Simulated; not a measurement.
# Ge4N4O2, r2SCAN: a self-consistent calculation at fixed positions

Program: an electronic-structure code (development build), plane waves with its own PAW datasets. The cell matches entry 1001308 of the Crystallography Open Database, at 0.967 times its volume per atom.

## Input

Lengths are in Å, energies in eV and positions fractional. Keys for the starting density, mixing and convergence are left out.

```yaml
crystal:
  lattice:
    - [4.60056754, 2.83864806, 0.0]
    - [4.60056754, -2.83864806, 0.0]
    - [0.0, 0.0, -5.03956432]
  atoms:
    - { symbol: Ge, position: [0.325, 0.027, 0.657] }
    - { symbol: Ge, position: [0.675, 0.973, 0.157] }
    - { symbol: Ge, position: [0.973, 0.675, 0.657] }
    - { symbol: Ge, position: [0.027, 0.325, 0.157] }
    - { symbol: "N", position: [0.342, 0.066, 0.314] }
    - { symbol: "N", position: [0.658, 0.934, 0.814] }
    - { symbol: "N", position: [0.934, 0.658, 0.314] }
    - { symbol: "N", position: [0.066, 0.342, 0.814] }
    - { symbol: O, position: [0.262, 0.738, 0.77] }
    - { symbol: O, position: [0.738, 0.262, 0.27] }
kpoints:
  mp_grid: { grid: [4, 4, 4], shift: [0.0, 0.0, 0.0] }
magnetization:
  spin_polarized: false
scf:
  occupations: { method: fermi_dirac }
  lower_state_search: "off"
hamiltonian:
  pseudopotentials: { kind: paw }
  xc: r2scan
basis:
  ecutwfc: 500
```

## Result

- Free energy: -19888.8037 eV per cell, -1988.8804 eV per atom (its zero depends on the PAW datasets)
- Energy extrapolated to zero smearing: -19888.8037 eV per cell
- Valence electrons: 88
- k-points at the start of the run: 21
- Spin: not polarised

Electrons near each atom are the smooth valence density's integral over a sphere (radii in Å: Ge 1.40, N 1.02, O 0.95). The spheres may overlap, only waves up to 11 Å⁻¹ are summed, and the values aren't ionic charges.

| Atom | Electrons |
|---|---|
| Ge 1 | 14.57 |
| Ge 2 | 14.57 |
| Ge 3 | 14.57 |
| Ge 4 | 14.57 |
| N 5 | 5.29 |
| N 6 | 5.29 |
| N 7 | 5.29 |
| N 8 | 5.29 |
| O 9 | 5.74 |
| O 10 | 5.74 |

Long-wave Fourier components of the smooth valence density, as its integral over the cell times exp(-iG·r), in electrons:

| h k l | d, Å | Re | Im |
|---|---|---|---|
| 0 1 0 | 4.832 | 14.6 | 0.00 |
| 1 0 0 | 4.832 | 14.6 | 0.00 |
| 1 1 0 | 4.601 | -30.9 | 0.00 |
| 0 1 1 | 3.488 | -18.8 | -8.21 |
| 0 1 -1 | 3.488 | 18.8 | -8.21 |
| 1 0 1 | 3.488 | 18.8 | 8.21 |
| 1 0 -1 | 3.488 | -18.8 | 8.21 |
| 1 -1 0 | 2.839 | -21.8 | 0.00 |
| 1 2 0 | 2.699 | -28.0 | 0.00 |
| 2 1 0 | 2.699 | -28.0 | 0.00 |
| 0 0 2 | 2.520 | -29.7 | -20.9 |
| 1 -1 1 | 2.473 | 15.3 | 22.8 |
| 1 -1 -1 | 2.473 | -15.3 | 22.8 |
| 0 2 0 | 2.416 | -0.11 | 0.00 |

This state isn't known to be the ground state.
